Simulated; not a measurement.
# Bi2Cu6Be, r2SCAN +U: a self-consistent calculation at fixed positions

Program: an electronic-structure code (development build), plane waves with its own PAW datasets. The cell is a known structure type with other elements put in, then strained and with its atoms displaced. It was generated, and needn't be a real material.

## Input

Lengths are in Å, energies in eV and positions fractional. Keys for the starting density, mixing and convergence are left out.

```yaml
crystal:
  lattice:
    - [7.079202, 0.081154, -0.010658]
    - [-3.46932, 5.926342, -0.068543]
    - [-0.005401, -0.043229, 3.395584]
  atoms:
    - { symbol: Bi, position: [0.686314, 0.336932, 0.483501] }
    - { symbol: Bi, position: [0.323384, 0.670021, 0.515689] }
    - { symbol: Cu, position: [0.762098, 0.019124, 0.48334] }
    - { symbol: Cu, position: [0.218024, 0.212757, 0.519203] }
    - { symbol: Cu, position: [0.00116, 0.750931, 0.498444] }
    - { symbol: Cu, position: [0.391896, 0.005871, 0.967628] }
    - { symbol: Cu, position: [0.605548, 0.601955, 0.05221] }
    - { symbol: Cu, position: [0.001696, 0.400518, 0.990313] }
    - { symbol: Be, position: [0.984893, 0.99881, 0.04148] }
kpoints:
  mp_grid: { grid: [3, 3, 5], shift: [0.0, 0.0, 0.5] }
magnetization:
  spin_polarized: false
scf:
  occupations: { method: fermi_dirac }
  lower_state_search: "off"
hamiltonian:
  pseudopotentials: { kind: paw }
  xc: r2scan
  hubbard:
    projectors: all-electron-ortho-atomic
    sites: [{ species: Cu, l: d, u: 6.63, j: 0.51 }]
basis:
  ecutwfc: 500
```

## Result

- Free energy: -64695.7968 eV per cell, -7188.4219 eV per atom (its zero depends on the PAW datasets)
- Energy extrapolated to zero smearing: -64695.7408 eV per cell
- Valence electrons: 146
- k-points at the start of the run: 23
- Spin: not polarised

Electrons near each atom are the smooth valence density's integral over a sphere (radii in Å: Bi 1.40, Cu 1.40, Be 1.31). The spheres may overlap, only waves up to 11 Å⁻¹ are summed, and the values aren't ionic charges.

| Atom | Electrons |
|---|---|
| Bi 1 | 13.14 |
| Bi 2 | 13.04 |
| Cu 3 | 18.55 |
| Cu 4 | 18.41 |
| Cu 5 | 18.54 |
| Cu 6 | 18.48 |
| Cu 7 | 18.41 |
| Cu 8 | 18.56 |
| Be 9 | 1.80 |

Eigenvalues of the Hubbard occupation matrices (for one spin):

- Cu 3 3d: 0.98 0.98 0.99 0.99 0.99
- Cu 4 3d: 0.98 0.98 0.99 0.99 0.99
- Cu 5 3d: 0.98 0.98 0.99 0.99 0.99
- Cu 6 3d: 0.98 0.99 0.99 0.99 0.99
- Cu 7 3d: 0.98 0.99 0.99 0.99 0.99
- Cu 8 3d: 0.97 0.99 0.99 0.99 0.99

Long-wave Fourier components of the smooth valence density, as its integral over the cell times exp(-iG·r), in electrons:

| h k l | d, Å | Re | Im |
|---|---|---|---|
| 1 0 0 | 6.150 | 3.58 | 0.22 |
| 1 -1 0 | 6.026 | -5.94 | -1.85 |
| 0 1 0 | 5.964 | -0.06 | -1.78 |
| 2 -1 0 | 3.539 | -16.1 | 3.61 |
| 1 1 0 | 3.501 | -13.0 | -9.96 |
| 1 -2 0 | 3.433 | -14.4 | -3.87 |
| 0 0 1 | 3.395 | -18.1 | -1.09 |
| 2 0 0 | 3.075 | -1.97 | -3.24 |
| 2 -2 0 | 3.013 | 1.60 | -2.19 |
| 1 0 -1 | 2.991 | -28.6 | -3.18 |
| 0 1 -1 | 2.983 | -21.9 | -4.55 |
| 0 2 0 | 2.982 | 2.60 | -10.8 |
| 1 -1 1 | 2.971 | -11.5 | -6.46 |
| 1 0 1 | 2.953 | -9.58 | 1.25 |

This state isn't known to be the ground state.
